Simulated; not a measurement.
# TeK2Cl6, r2SCAN: a self-consistent calculation at fixed positions

Program: an electronic-structure code (development build), plane waves with its own PAW datasets. The cell matches entry 1010188 of the Crystallography Open Database, at 1.048 times its volume per atom.

## Input

Lengths are in Å, energies in eV and positions fractional. Keys for the starting density, mixing and convergence are left out.

```yaml
crystal:
  lattice:
    - [0.0, 7.283839, 0.0]
    - [7.283839, 0.0, 0.0]
    - [3.641919, 3.641919, -5.150497]
  atoms:
    - { symbol: Te, position: [0.0, 0.0, 0.0] }
    - { symbol: K, position: [0.25, 0.75, 0.5] }
    - { symbol: K, position: [0.75, 0.25, 0.5] }
    - { symbol: Cl, position: [0.25, 0.25, 0.5] }
    - { symbol: Cl, position: [0.75, 0.75, 0.5] }
    - { symbol: Cl, position: [0.251, 0.251, 0.0] }
    - { symbol: Cl, position: [0.251, 0.749, 0.0] }
    - { symbol: Cl, position: [0.749, 0.749, 0.0] }
    - { symbol: Cl, position: [0.749, 0.251, 0.0] }
kpoints:
  mp_grid: { grid: [3, 3, 4], shift: [0.5, 0.5, 0.5] }
magnetization:
  spin_polarized: false
scf:
  occupations: { method: fermi_dirac }
  lower_state_search: "off"
hamiltonian:
  pseudopotentials: { kind: paw }
  xc: r2scan
basis:
  ecutwfc: 500
```

## Result

- Free energy: -16593.7973 eV per cell, -1843.7553 eV per atom (its zero depends on the PAW datasets)
- Energy extrapolated to zero smearing: -16593.7973 eV per cell
- Valence electrons: 76
- k-points at the start of the run: 12
- Spin: not polarised

Electrons near each atom are the smooth valence density's integral over a sphere (radii in Å: Te 1.40, K 1.40, Cl 1.28). The spheres may overlap, only waves up to 11 Å⁻¹ are summed, and the values aren't ionic charges.

| Atom | Electrons |
|---|---|
| Te 1 | 13.75 |
| K 2 | 7.77 |
| K 3 | 7.77 |
| Cl 4 | 6.18 |
| Cl 5 | 6.18 |
| Cl 6 | 6.18 |
| Cl 7 | 6.18 |
| Cl 8 | 6.18 |
| Cl 9 | 6.18 |

Long-wave Fourier components of the smooth valence density, as its integral over the cell times exp(-iG·r), in electrons:

| h k l | d, Å | Re | Im |
|---|---|---|---|
| 0 1 0 | 5.947 | 13.2 | 0.00 |
| 0 1 1 | 5.947 | 13.2 | 0.00 |
| 1 0 0 | 5.947 | 13.2 | 0.00 |
| 1 0 1 | 5.947 | 13.2 | 0.00 |
| 0 0 1 | 5.151 | 9.87 | 0.00 |
| 1 1 1 | 5.151 | 9.87 | 0.00 |
| 1 -1 0 | 5.151 | 9.87 | 0.00 |
| 1 1 2 | 3.642 | 13.3 | 0.00 |
| 1 -1 1 | 3.642 | 13.3 | 0.00 |
| 1 -1 -1 | 3.642 | 13.3 | 0.00 |
| 1 1 0 | 3.642 | 13.3 | 0.00 |
| 0 2 1 | 3.642 | 13.3 | 0.00 |
| 2 0 1 | 3.642 | 13.3 | 0.00 |
| 0 1 2 | 3.106 | 9.35 | 0.00 |

This state isn't known to be the ground state.
